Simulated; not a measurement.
# P2Be2K3, r2SCAN: a self-consistent calculation at fixed positions

Program: an electronic-structure code (development build), plane waves with its own PAW datasets. The cell is a crystal's, with a point defect. It was generated, and needn't be a real material.

## Input

Lengths are in Å, energies in eV and positions fractional. Keys for the starting density, mixing and convergence are left out.

```yaml
crystal:
  lattice:
    - [5.296239, -0.05013, -0.074562]
    - [-2.691533, 4.589688, -0.03238]
    - [-0.082839, -3.163669, 7.935842]
  atoms:
    - { symbol: P, position: [0.082549, 0.156929, 0.231299] }
    - { symbol: P, position: [0.914132, 0.836248, 0.762116] }
    - { symbol: Be, position: [0.369417, 0.745074, 0.129383] }
    - { symbol: K, position: [0.62788, 0.258856, 0.868412] }
    - { symbol: K, position: [0.216582, 0.415564, 0.6264] }
    - { symbol: K, position: [0.774244, 0.57929, 0.374668] }
    - { symbol: Be, position: [0.001249, 0.005963, 0.999786] }
kpoints:
  mp_grid: { grid: [4, 4, 3], shift: [0.5, 0.0, 0.0] }
magnetization:
  spin_polarized: false
scf:
  occupations: { method: fermi_dirac }
  lower_state_search: "off"
hamiltonian:
  pseudopotentials: { kind: paw }
  xc: r2scan
basis:
  ecutwfc: 500
```

## Result

- Free energy: -6331.5547 eV per cell, -904.5078 eV per atom (its zero depends on the PAW datasets)
- Energy extrapolated to zero smearing: -6331.5168 eV per cell
- Valence electrons: 41
- k-points at the start of the run: 24
- Spin: not polarised

Electrons near each atom are the smooth valence density's integral over a sphere (radii in Å: P 1.39, Be 1.31, K 1.40). The spheres may overlap, only waves up to 11 Å⁻¹ are summed, and the values aren't ionic charges.

| Atom | Electrons |
|---|---|
| P 1 | 4.49 |
| P 2 | 4.64 |
| Be 3 | 1.04 |
| K 4 | 7.88 |
| K 5 | 7.88 |
| K 6 | 7.87 |
| Be 7 | 2.57 |

Long-wave Fourier components of the smooth valence density, as its integral over the cell times exp(-iG·r), in electrons:

| h k l | d, Å | Re | Im |
|---|---|---|---|
| 0 0 1 | 7.884 | -2.14 | 4.93 |
| 1 -1 0 | 4.541 | 6.42 | -4.18 |
| 0 1 -1 | 4.506 | 4.91 | -3.55 |
| 1 0 0 | 4.426 | 4.13 | 4.16 |
| 1 0 -1 | 4.297 | -5.34 | 5.03 |
| 1 -1 1 | 4.288 | -6.56 | -5.44 |
| 0 1 0 | 4.213 | -7.10 | -5.52 |
| 0 0 2 | 3.942 | -5.67 | 5.22 |
| 0 1 -2 | 3.667 | -1.76 | 0.81 |
| 1 -1 -1 | 3.656 | -2.56 | 0.07 |
| 1 0 1 | 3.534 | -1.17 | 0.02 |
| 1 0 -2 | 3.343 | 12.9 | 3.60 |
| 1 -1 2 | 3.289 | 12.2 | -3.00 |
| 0 1 1 | 3.234 | 11.8 | -3.49 |

This state isn't known to be the ground state.
